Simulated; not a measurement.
# Mn4Ni4Si4, r2SCAN: a self-consistent calculation at fixed positions

Program: an electronic-structure code (development build), plane waves with its own PAW datasets. The cell is a known structure type with other elements put in, at an estimated volume. It was generated, and needn't be a real material.

## Input

Lengths are in Å, energies in eV and positions fractional. Keys for the starting density, mixing and convergence are left out.

```yaml
crystal:
  lattice:
    - [5.769945, 0.0, 0.0]
    - [0.0, 3.63322, 0.0]
    - [0.0, 0.0, 6.753587]
  atoms:
    - { symbol: Mn, position: [0.9807, 0.25, 0.1701] }
    - { symbol: Mn, position: [0.5193, 0.75, 0.6701] }
    - { symbol: Mn, position: [0.4807, 0.25, 0.3299] }
    - { symbol: Mn, position: [0.0193, 0.75, 0.8299] }
    - { symbol: Ni, position: [0.1834, 0.25, 0.5706] }
    - { symbol: Ni, position: [0.3166, 0.75, 0.0706] }
    - { symbol: Ni, position: [0.6834, 0.25, 0.9294] }
    - { symbol: Ni, position: [0.8166, 0.75, 0.4294] }
    - { symbol: Si, position: [0.7709, 0.25, 0.6167] }
    - { symbol: Si, position: [0.7291, 0.75, 0.1167] }
    - { symbol: Si, position: [0.2709, 0.25, 0.8833] }
    - { symbol: Si, position: [0.2291, 0.75, 0.3833] }
kpoints:
  mp_grid: { grid: [3, 5, 3], shift: [0.5, 0.0, 0.5] }
magnetization:
  spin_polarized: false
scf:
  occupations: { method: fermi_dirac }
  lower_state_search: "off"
hamiltonian:
  pseudopotentials: { kind: paw }
  xc: r2scan
basis:
  ecutwfc: 500
```

## Result

- Free energy: -41553.4505 eV per cell, -3462.7875 eV per atom (its zero depends on the PAW datasets)
- Energy extrapolated to zero smearing: -41553.2119 eV per cell
- Valence electrons: 148
- k-points at the start of the run: 12
- Spin: not polarised

Electrons near each atom are the smooth valence density's integral over a sphere (radii in Å: Mn 1.40, Ni 1.38, Si 1.40). The spheres may overlap, only waves up to 11 Å⁻¹ are summed, and the values aren't ionic charges.

| Atom | Electrons |
|---|---|
| Mn 1 | 14.78 |
| Mn 2 | 14.78 |
| Mn 3 | 14.78 |
| Mn 4 | 14.78 |
| Ni 5 | 18.34 |
| Ni 6 | 18.34 |
| Ni 7 | 18.34 |
| Ni 8 | 18.34 |
| Si 9 | 4.11 |
| Si 10 | 4.11 |
| Si 11 | 4.11 |
| Si 12 | 4.11 |

Long-wave Fourier components of the smooth valence density, as its integral over the cell times exp(-iG·r), in electrons:

| h k l | d, Å | Re | Im |
|---|---|---|---|
| 1 0 1 | 4.387 | 0.08 | 0.00 |
| 1 0 -1 | 4.387 | 0.08 | 0.00 |
| 0 0 2 | 3.377 | 13.1 | 0.00 |
| 0 1 1 | 3.200 | -10.3 | 0.00 |
| 0 1 -1 | 3.200 | 10.3 | 0.00 |
| 1 0 2 | 2.914 | -30.0 | 0.00 |
| 1 0 -2 | 2.914 | 30.0 | 0.00 |
| 2 0 0 | 2.885 | -0.25 | 0.00 |
| 1 1 1 | 2.798 | 43.3 | 0.00 |
| 1 1 -1 | 2.798 | 43.3 | 0.00 |
| 1 -1 1 | 2.798 | -43.3 | 0.00 |
| 1 -1 -1 | 2.798 | -43.3 | 0.00 |
| 2 0 1 | 2.653 | 24.1 | 0.00 |
| 2 0 -1 | 2.653 | -24.1 | 0.00 |

This state isn't known to be the ground state.
